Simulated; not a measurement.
# O, PBE: a self-consistent calculation at fixed positions

Program: an electronic-structure code (development build), plane waves with its own PAW datasets. The system is an isolated atom, molecule or cluster in a periodic box.

## Input

Lengths are in Å, energies in eV and positions fractional. Keys for the starting density, mixing and convergence are left out.

```yaml
crystal:
  lattice:
    - [9.032273, 0.0, 0.0]
    - [0.0, 11.132333, 0.0]
    - [0.0, 0.0, 11.647131]
  atoms:
    - { symbol: O, position: [0.387315, 0.900236, 0.894262] }
kpoints:
  mp_grid: { grid: [1, 1, 1], shift: [0.0, 0.0, 0.0] }
magnetization:
  spin_polarized: false
scf:
  occupations: { method: fermi_dirac, width: 0.025 }
  lower_state_search: "off"
hamiltonian:
  pseudopotentials: { kind: paw }
  xc: pbe
basis:
  ecutwfc: 420
```

## Result

- Free energy: -560.0529 eV per cell, -560.0529 eV per atom (its zero depends on the PAW datasets)
- Energy extrapolated to zero smearing: -560.0052 eV per cell
- Valence electrons: 6
- k-points at the start of the run: 1
- Spin: not polarised

Electrons near each atom are the smooth valence density's integral over a sphere (radii in Å: O 0.95). The spheres may overlap, only waves up to 11 Å⁻¹ are summed, and the values aren't ionic charges.

| Atom | Electrons |
|---|---|
| O 1 | 5.00 |

Long-wave Fourier components of the smooth valence density, as its integral over the cell times exp(-iG·r), in electrons:

| h k l | d, Å | Re | Im |
|---|---|---|---|
| 0 0 1 | 11.647 | 4.60 | 3.60 |
| 0 1 0 | 11.132 | 4.72 | 3.42 |
| 1 0 0 | 9.032 | -4.36 | -3.73 |
| 0 1 1 | 8.048 | 1.57 | 5.46 |
| 0 1 -1 | 8.048 | 5.68 | -0.21 |
| 1 0 1 | 7.138 | -1.10 | -5.49 |
| 1 0 -1 | 7.138 | -5.59 | -0.24 |
| 1 1 0 | 7.014 | -1.31 | -5.43 |
| 1 -1 0 | 7.014 | -5.57 | -0.45 |
| 1 1 1 | 6.009 | 2.26 | -4.95 |
| 1 1 -1 | 6.009 | -4.27 | -3.38 |
| 1 -1 1 | 6.009 | -4.00 | -3.69 |
| 1 -1 -1 | 6.009 | -4.55 | 3.00 |
| 0 0 2 | 5.824 | 1.30 | 5.26 |

This state isn't known to be the ground state.
